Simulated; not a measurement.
# Cr2C2Mg, HSE06: a self-consistent calculation at fixed positions

Program: an electronic-structure code (development build), plane waves with its own PAW datasets. The cell is a known structure type with other elements put in, at an estimated volume. It was generated, and needn't be a real material.

## Input

Lengths are in Å, energies in eV and positions fractional. Keys for the starting density, mixing and convergence are left out.

```yaml
crystal:
  lattice:
    - [3.275866, 0.0, 0.0]
    - [-1.637933, 2.836985, 0.0]
    - [0.0, 0.0, 5.642793]
  atoms:
    - { symbol: Cr, position: [0.33333, 0.66667, 0.3773], spin: 3.0 }
    - { symbol: Cr, position: [0.66667, 0.33333, 0.6227], spin: 3.0 }
    - { symbol: C, position: [0.33333, 0.66667, 0.7346], spin: 0.0 }
    - { symbol: C, position: [0.66667, 0.33333, 0.2654], spin: 0.0 }
    - { symbol: Mg, position: [0.0, 0.0, 0.0], spin: 0.0 }
kpoints:
  mp_grid: { grid: [6, 6, 3], shift: [0, 0, 0] }
magnetization:
  spin_polarized: true
scf:
  occupations: { method: fermi_dirac }
hamiltonian:
  pseudopotentials: { kind: paw }
  xc: hse06
basis:
  ecutwfc: 420
```

## Result

- Free energy: -9177.3338 eV per cell, -1835.4668 eV per atom (its zero depends on the PAW datasets)
- Energy extrapolated to zero smearing: -9177.3245 eV per cell
- Valence electrons: 46
- k-points at the start of the run: 17
- Spin: collinear
- Total spin moment of the cell: about 1.1 μB

Electrons near each atom are the smooth valence density's integral over a sphere (radii in Å: Cr 1.40, C 1.06, Mg 1.40). The spheres may overlap, only waves up to 11 Å⁻¹ are summed, and the values aren't ionic charges. The spin moments are the program's own, from other spheres that don't overlap.

| Atom | Electrons | Spin moment, μB |
|---|---|---|
| Cr 1 | 14.51 | 1.82 |
| Cr 2 | 14.52 | -0.84 |
| C 3 | 4.03 | 0.03 |
| C 4 | 4.03 | -0.20 |
| Mg 5 | 9.22 | 0.01 |

Long-wave Fourier components of the smooth valence density, as its integral over the cell times exp(-iG·r), in electrons:

| h k l | d, Å | Re | Im |
|---|---|---|---|
| 0 0 1 | 5.643 | -9.49 | 0.00 |
| 0 1 0 | 2.837 | -4.43 | 0.01 |
| 1 0 0 | 2.837 | -4.43 | -0.01 |
| 1 -1 0 | 2.837 | -4.43 | 0.01 |
| 0 0 2 | 2.821 | 2.99 | 0.00 |
| 0 1 1 | 2.535 | 19.3 | 0.01 |
| 0 1 -1 | 2.535 | 6.11 | 0.01 |
| 1 0 1 | 2.535 | 6.11 | -0.01 |
| 1 0 -1 | 2.535 | 19.3 | -0.01 |
| 1 -1 1 | 2.535 | 19.3 | 0.01 |
| 1 -1 -1 | 2.535 | 6.11 | 0.01 |
| 0 1 2 | 2.001 | -4.21 | -0.01 |
| 0 1 -2 | 2.001 | 17.6 | 0.01 |
| 1 0 2 | 2.001 | 17.6 | -0.01 |

This state isn't known to be the ground state.
